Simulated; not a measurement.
# Cu2V2Sr2, PBE with spin-orbit coupling: a self-consistent calculation at fixed positions

Program: an electronic-structure code (development build), plane waves with its own PAW datasets. The cell is a known structure type with other elements put in, at an estimated volume. It was generated, and needn't be a real material.

## Input

Lengths are in Å, energies in eV and positions fractional. Keys for the starting density, mixing and convergence are left out.

```yaml
crystal:
  lattice:
    - [4.326088, 0.0, 0.0]
    - [0.0, 4.326088, 0.0]
    - [0.0, 0.0, 7.189872]
  atoms:
    - { symbol: Cu, position: [0.0, 0.0, 0.0], spin: 1, spin_axis: [0.0, 0.0, 1.0] }
    - { symbol: Cu, position: [0.5, 0.5, 0.0], spin: -1, spin_axis: [0.0, 0.0, 1.0] }
    - { symbol: V, position: [0.0, 0.5, 0.667], spin: 2, spin_axis: [0.0, 0.0, 1.0] }
    - { symbol: V, position: [0.5, 0.0, 0.333], spin: -2, spin_axis: [0.0, 0.0, 1.0] }
    - { symbol: Sr, position: [0.0, 0.5, 0.206] }
    - { symbol: Sr, position: [0.5, 0.0, 0.794] }
kpoints:
  mp_grid: { grid: [4, 4, 3], shift: [0.5, 0.5, 0.5] }
magnetization:
  noncollinear: true
  spin_orbit: true
scf:
  occupations: { method: fermi_dirac }
hamiltonian:
  pseudopotentials: { kind: paw_fr }
  xc: pbe
basis:
  ecutwfc: 420
```

## Result

- Free energy: -26158.4439 eV per cell, -4359.7406 eV per atom (its zero depends on the PAW datasets)
- Energy extrapolated to zero smearing: -26158.3394 eV per cell
- Valence electrons: 84
- k-points at the start of the run: 12
- Spin: spinor wavefunctions
- Total spin moment of the cell: about (0.0, 0.0, 0.0) μB

Electrons near each atom are the smooth valence density's integral over a sphere (radii in Å: Cu 1.40, V 1.40, Sr 1.40). The spheres may overlap, only waves up to 11 Å⁻¹ are summed, and the values aren't ionic charges. The spin moments are the program's own, under a smooth weight round each atom that overlaps its neighbours', so an atom can show some of a neighbour's spin and they needn't add up to the total.

| Atom | Electrons | Spin moment (x, y, z), μB |
|---|---|---|
| Cu 1 | 18.59 | 0.00, 0.00, 0.00 |
| Cu 2 | 18.59 | 0.00, 0.00, 0.00 |
| V 3 | 11.72 | 0.00, 0.00, 2.60 |
| V 4 | 11.72 | 0.00, 0.00, -2.60 |
| Sr 5 | 8.39 | 0.00, 0.00, -0.04 |
| Sr 6 | 8.39 | 0.00, 0.00, 0.04 |

Long-wave Fourier components of the smooth valence density, as its integral over the cell times exp(-iG·r), in electrons:

| h k l | d, Å | Re | Im |
|---|---|---|---|
| 0 0 1 | 7.190 | 28.9 | 0.00 |
| 0 1 1 | 3.707 | 0.00 | -5.37 |
| 0 1 -1 | 3.707 | 0.00 | 5.37 |
| 1 0 1 | 3.707 | 0.00 | 5.37 |
| 1 0 -1 | 3.707 | 0.00 | -5.37 |
| 0 0 2 | 3.595 | 12.4 | 0.00 |
| 1 1 0 | 3.059 | 3.09 | 0.00 |
| 1 -1 0 | 3.059 | 3.09 | 0.00 |
| 1 1 1 | 2.815 | 33.7 | 0.00 |
| 1 1 -1 | 2.815 | 33.7 | 0.00 |
| 1 -1 1 | 2.815 | 33.7 | 0.00 |
| 1 -1 -1 | 2.815 | 33.7 | 0.00 |
| 0 1 2 | 2.765 | 0.00 | 17.9 |
| 0 1 -2 | 2.765 | 0.00 | -17.9 |

This state isn't known to be the ground state.
